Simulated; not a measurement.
# Ag2N2Zn6, r2SCAN: a self-consistent calculation at fixed positions

Program: an electronic-structure code (development build), plane waves with its own PAW datasets. The cell is a crystal's, with a point defect. It was generated, and needn't be a real material.

## Input

Lengths are in Å, energies in eV and positions fractional. Keys for the starting density, mixing and convergence are left out.

```yaml
crystal:
  lattice:
    - [4.112605, -0.001054, -4.111377]
    - [-0.002562, 4.11248, -0.001507]
    - [4.110609, -0.004069, 4.10938]
  atoms:
    - { symbol: Ag, position: [0.956361, 0.995106, 0.995989] }
    - { symbol: Ag, position: [0.490871, 0.960944, 0.512345] }
    - { symbol: "N", position: [0.047575, 0.476386, 0.495421] }
    - { symbol: Zn, position: [0.504245, 0.474691, 0.019935] }
    - { symbol: Zn, position: [0.228996, 0.493957, 0.784427] }
    - { symbol: Zn, position: [0.754772, 0.52957, 0.242636] }
    - { symbol: Zn, position: [0.004578, 0.013853, 0.537474] }
    - { symbol: "N", position: [0.515733, 0.065191, 0.995183] }
    - { symbol: Zn, position: [0.243174, 0.487159, 0.22791] }
    - { symbol: Zn, position: [0.770339, 0.45425, 0.80471] }
kpoints:
  mp_grid: { grid: [3, 5, 3], shift: [0.0, 0.0, 0.0] }
magnetization:
  spin_polarized: false
scf:
  occupations: { method: tetrahedron }
  lower_state_search: "off"
hamiltonian:
  pseudopotentials: { kind: paw }
  xc: r2scan
total_charge: -2
basis:
  ecutwfc: 500
```

## Result

- Free energy: -35895.2630 eV per cell, -3589.5263 eV per atom (its zero depends on the PAW datasets)
- Valence electrons: 122
- k-points at the start of the run: 23
- Spin: not polarised

Electrons near each atom are the smooth valence density's integral over a sphere (radii in Å: Ag 1.40, N 1.02, Zn 1.40). The spheres may overlap, only waves up to 11 Å⁻¹ are summed, and the values aren't ionic charges.

| Atom | Electrons |
|---|---|
| Ag 1 | 18.36 |
| Ag 2 | 18.12 |
| N 3 | 4.97 |
| Zn 4 | 13.74 |
| Zn 5 | 11.85 |
| Zn 6 | 11.84 |
| Zn 7 | 11.66 |
| N 8 | 4.83 |
| Zn 9 | 12.09 |
| Zn 10 | 11.89 |

Long-wave Fourier components of the smooth valence density, as its integral over the cell times exp(-iG·r), in electrons:

| h k l | d, Å | Re | Im |
|---|---|---|---|
| 1 0 0 | 5.815 | 2.66 | 2.71 |
| 0 0 1 | 5.812 | 8.30 | 2.15 |
| 0 1 0 | 4.112 | -8.71 | -2.50 |
| 1 0 1 | 4.112 | 3.65 | 11.5 |
| 1 0 -1 | 4.110 | 2.77 | 3.12 |
| 0 1 -1 | 3.359 | -19.8 | -11.0 |
| 1 -1 0 | 3.358 | 8.01 | 6.10 |
| 1 1 0 | 3.357 | 7.77 | 2.61 |
| 0 1 1 | 3.355 | -13.0 | 0.20 |
| 1 -1 1 | 2.909 | 21.4 | -9.08 |
| 1 1 -1 | 2.908 | 23.7 | 7.28 |
| 2 0 0 | 2.908 | 12.9 | 4.11 |
| 0 0 2 | 2.906 | 16.6 | -1.00 |
| 1 -1 -1 | 2.906 | 24.1 | 1.40 |

This state isn't known to be the ground state.
